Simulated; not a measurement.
# Zr4O8, r2SCAN: a self-consistent calculation at fixed positions

Program: an electronic-structure code (development build), plane waves with its own PAW datasets. The cell is strained, with displaced atoms. It was generated, and needn't be a real material.

## Input

Lengths are in Å, energies in eV and positions fractional. Keys for the starting density, mixing and convergence are left out.

```yaml
crystal:
  lattice:
    - [5.194166, -0.027441, 0.062498]
    - [-0.028195, 5.309976, -0.01001]
    - [-0.71825, -0.00575, 5.195158]
  atoms:
    - { symbol: Zr, position: [0.271057, 0.026589, 0.225231] }
    - { symbol: Zr, position: [0.72594, 0.540663, 0.293051] }
    - { symbol: Zr, position: [0.71638, 0.964289, 0.796586] }
    - { symbol: Zr, position: [0.261878, 0.468292, 0.714335] }
    - { symbol: O, position: [0.084396, 0.3789, 0.314537] }
    - { symbol: O, position: [0.926412, 0.850729, 0.175458] }
    - { symbol: O, position: [0.923479, 0.64053, 0.674789] }
    - { symbol: O, position: [0.087542, 0.148129, 0.819332] }
    - { symbol: O, position: [0.454149, 0.759618, 0.497799] }
    - { symbol: O, position: [0.550143, 0.267066, 0.015814] }
    - { symbol: O, position: [0.556075, 0.237857, 0.502175] }
    - { symbol: O, position: [0.435609, 0.737826, 0.975485] }
kpoints:
  mp_grid: { grid: [4, 4, 4], shift: [0.0, 0.5, 0.5] }
magnetization:
  spin_polarized: false
scf:
  occupations: { method: fermi_dirac }
  lower_state_search: "off"
hamiltonian:
  pseudopotentials: { kind: paw }
  xc: r2scan
basis:
  ecutwfc: 500
```

## Result

- Free energy: -21352.2493 eV per cell, -1779.3541 eV per atom (its zero depends on the PAW datasets)
- Energy extrapolated to zero smearing: -21352.2493 eV per cell
- Valence electrons: 96
- k-points at the start of the run: 32
- Spin: not polarised

Electrons near each atom are the smooth valence density's integral over a sphere (radii in Å: Zr 1.40, O 0.95). The spheres may overlap, only waves up to 11 Å⁻¹ are summed, and the values aren't ionic charges.

| Atom | Electrons |
|---|---|
| Zr 1 | 10.10 |
| Zr 2 | 10.20 |
| Zr 3 | 10.05 |
| Zr 4 | 10.32 |
| O 5 | 5.78 |
| O 6 | 5.83 |
| O 7 | 5.82 |
| O 8 | 5.78 |
| O 9 | 5.82 |
| O 10 | 5.78 |
| O 11 | 5.79 |
| O 12 | 5.81 |

Long-wave Fourier components of the smooth valence density, as its integral over the cell times exp(-iG·r), in electrons:

| h k l | d, Å | Re | Im |
|---|---|---|---|
| 0 1 0 | 5.310 | -1.15 | 1.44 |
| 0 0 1 | 5.203 | -0.38 | 0.07 |
| 1 0 0 | 5.154 | -6.43 | -1.01 |
| 1 0 -1 | 3.914 | -0.36 | 0.10 |
| 0 1 -1 | 3.723 | 10.6 | -0.32 |
| 1 -1 0 | 3.719 | 5.30 | -0.21 |
| 0 1 1 | 3.710 | 10.4 | -0.08 |
| 1 1 0 | 3.678 | -8.01 | 0.49 |
| 1 0 1 | 3.452 | 0.64 | -0.63 |
| 1 -1 -1 | 3.159 | 24.2 | 1.18 |
| 1 1 -1 | 3.142 | 21.5 | 1.51 |
| 1 -1 1 | 2.907 | -12.9 | 0.30 |
| 1 1 1 | 2.881 | -9.25 | 0.20 |
| 0 2 0 | 2.655 | -1.42 | 0.21 |

This state isn't known to be the ground state.
